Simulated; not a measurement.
# Ga2Au2Yb2, PBE with spin-orbit coupling: a self-consistent calculation at fixed positions

Program: an electronic-structure code (development build), plane waves with its own PAW datasets. The cell is a known structure type with other elements put in, then strained and with its atoms displaced. It was generated, and needn't be a real material.

## Input

Lengths are in Å, energies in eV and positions fractional. Keys for the starting density, mixing and convergence are left out.

```yaml
crystal:
  lattice:
    - [2.100819, 3.751609, -0.055485]
    - [-2.145454, 3.777379, -0.01477]
    - [-0.074001, -0.073721, 7.795466]
  atoms:
    - { symbol: Ga, position: [0.311259, 0.38751, 0.238925] }
    - { symbol: Ga, position: [0.713217, 0.624001, 0.713327] }
    - { symbol: Au, position: [0.320234, 0.28556, 0.785929] }
    - { symbol: Au, position: [0.671435, 0.724358, 0.212668] }
    - { symbol: Yb, position: [0.961148, 0.06123, 0.002172], spin: 1, spin_axis: [-0.00949, -0.00946, 0.99991] }
    - { symbol: Yb, position: [0.095505, 0.997528, 0.475382], spin: 1, spin_axis: [-0.00949, -0.00946, 0.99991] }
kpoints:
  mp_grid: { grid: [5, 5, 3], shift: [0.5, 0.5, 0.0] }
magnetization:
  noncollinear: true
  spin_orbit: true
scf:
  occupations: { method: fermi_dirac }
hamiltonian:
  pseudopotentials: { kind: paw_fr }
  xc: pbe
basis:
  ecutwfc: 420
```

## Result

- Free energy: -61564.9030 eV per cell, -10260.8172 eV per atom (its zero depends on the PAW datasets)
- Energy extrapolated to zero smearing: -61564.7514 eV per cell
- Valence electrons: 112
- k-points at the start of the run: 75
- Spin: spinor wavefunctions, with every site's spin moment under 0.01 μB

Electrons near each atom are the smooth valence density's integral over a sphere (radii in Å: Ga 1.40, Au 1.40, Yb 1.40). The spheres may overlap, only waves up to 11 Å⁻¹ are summed, and the values aren't ionic charges.

| Atom | Electrons |
|---|---|
| Ga 1 | 12.43 |
| Ga 2 | 12.34 |
| Au 3 | 18.07 |
| Au 4 | 18.13 |
| Yb 5 | 22.10 |
| Yb 6 | 22.00 |

Long-wave Fourier components of the smooth valence density, as its integral over the cell times exp(-iG·r), in electrons:

| h k l | d, Å | Re | Im |
|---|---|---|---|
| 0 0 1 | 7.793 | 6.38 | -4.01 |
| 0 0 2 | 3.897 | -8.21 | -1.06 |
| 1 1 0 | 3.764 | 3.23 | -11.7 |
| 0 1 0 | 3.717 | 15.2 | -5.92 |
| 1 0 0 | 3.679 | 14.4 | -5.78 |
| 1 1 -1 | 3.415 | -1.11 | 13.9 |
| 0 1 1 | 3.365 | 10.6 | -11.7 |
| 1 1 1 | 3.364 | -0.44 | 5.28 |
| 1 0 -1 | 3.361 | -2.43 | 11.6 |
| 0 1 -1 | 3.346 | -12.7 | -5.61 |
| 1 0 1 | 3.294 | 3.02 | 10.7 |
| 1 1 -2 | 2.733 | 54.7 | -17.9 |
| 1 0 -2 | 2.710 | 26.6 | -8.92 |
| 0 1 2 | 2.700 | 55.1 | 2.21 |

This state isn't known to be the ground state.
